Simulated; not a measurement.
# Sr2Cu3S2O2, PBE: a self-consistent calculation at fixed positions

Program: an electronic-structure code (development build), plane waves with its own PAW datasets. The cell is strained, with displaced atoms. It was generated, and needn't be a real material.

## Input

Lengths are in Å, energies in eV and positions fractional. Keys for the starting density, mixing and convergence are left out.

```yaml
crystal:
  lattice:
    - [-0.157826, 3.995069, -0.021417]
    - [3.946267, -0.157826, 0.010729]
    - [1.869289, 1.968388, -9.440592]
  atoms:
    - { symbol: Sr, position: [0.59421, 0.593342, 0.805828] }
    - { symbol: Sr, position: [0.407768, 0.420775, 0.190542] }
    - { symbol: Cu, position: [0.98902, 0.98259, 0.009359] }
    - { symbol: S, position: [0.176072, 0.161043, 0.663564] }
    - { symbol: S, position: [0.840973, 0.82869, 0.338108] }
    - { symbol: Cu, position: [0.240218, 0.746955, 0.500514] }
    - { symbol: Cu, position: [0.768445, 0.249697, 0.499913] }
    - { symbol: O, position: [0.984487, 0.48785, 0.000743] }
    - { symbol: O, position: [0.505499, 0.001134, 0.000964] }
kpoints:
  mp_grid: { grid: [5, 5, 2], shift: [0.5, 0.0, 0.0] }
magnetization:
  spin_polarized: false
scf:
  occupations: { method: fermi_dirac }
  lower_state_search: "off"
hamiltonian:
  pseudopotentials: { kind: paw }
  xc: pbe
basis:
  ecutwfc: 420
```

## Result

- Free energy: -29909.4569 eV per cell, -3323.2730 eV per atom (its zero depends on the PAW datasets)
- Energy extrapolated to zero smearing: -29909.4418 eV per cell
- Valence electrons: 101
- k-points at the start of the run: 26
- Spin: not polarised

Electrons near each atom are the smooth valence density's integral over a sphere (radii in Å: Sr 1.40, Cu 1.40, S 1.32, O 0.95). The spheres may overlap, only waves up to 11 Å⁻¹ are summed, and the values aren't ionic charges.

| Atom | Electrons |
|---|---|
| Sr 1 | 8.01 |
| Sr 2 | 8.05 |
| Cu 3 | 18.90 |
| S 4 | 5.38 |
| S 5 | 5.39 |
| Cu 6 | 18.43 |
| Cu 7 | 18.43 |
| O 8 | 5.62 |
| O 9 | 5.62 |

Long-wave Fourier components of the smooth valence density, as its integral over the cell times exp(-iG·r), in electrons:

| h k l | d, Å | Re | Im |
|---|---|---|---|
| 0 0 1 | 9.435 | -6.06 | -0.99 |
| 0 0 2 | 4.717 | 47.0 | -2.38 |
| 1 0 1 | 3.908 | 6.92 | 0.66 |
| 1 0 0 | 3.891 | 12.4 | 1.55 |
| 0 1 0 | 3.858 | 9.00 | 1.89 |
| 0 1 1 | 3.850 | 10.2 | 0.79 |
| 1 0 2 | 3.382 | 14.1 | 0.29 |
| 1 0 -1 | 3.351 | 8.25 | 2.90 |
| 0 1 -1 | 3.344 | 10.8 | 1.80 |
| 0 1 2 | 3.330 | 11.9 | -0.74 |
| 0 0 3 | 3.145 | -8.86 | -3.01 |
| 1 -1 0 | 2.919 | -9.24 | 0.43 |
| 1 -1 1 | 2.797 | 34.5 | -2.04 |
| 1 -1 -1 | 2.780 | 33.7 | -0.52 |

This state isn't known to be the ground state.
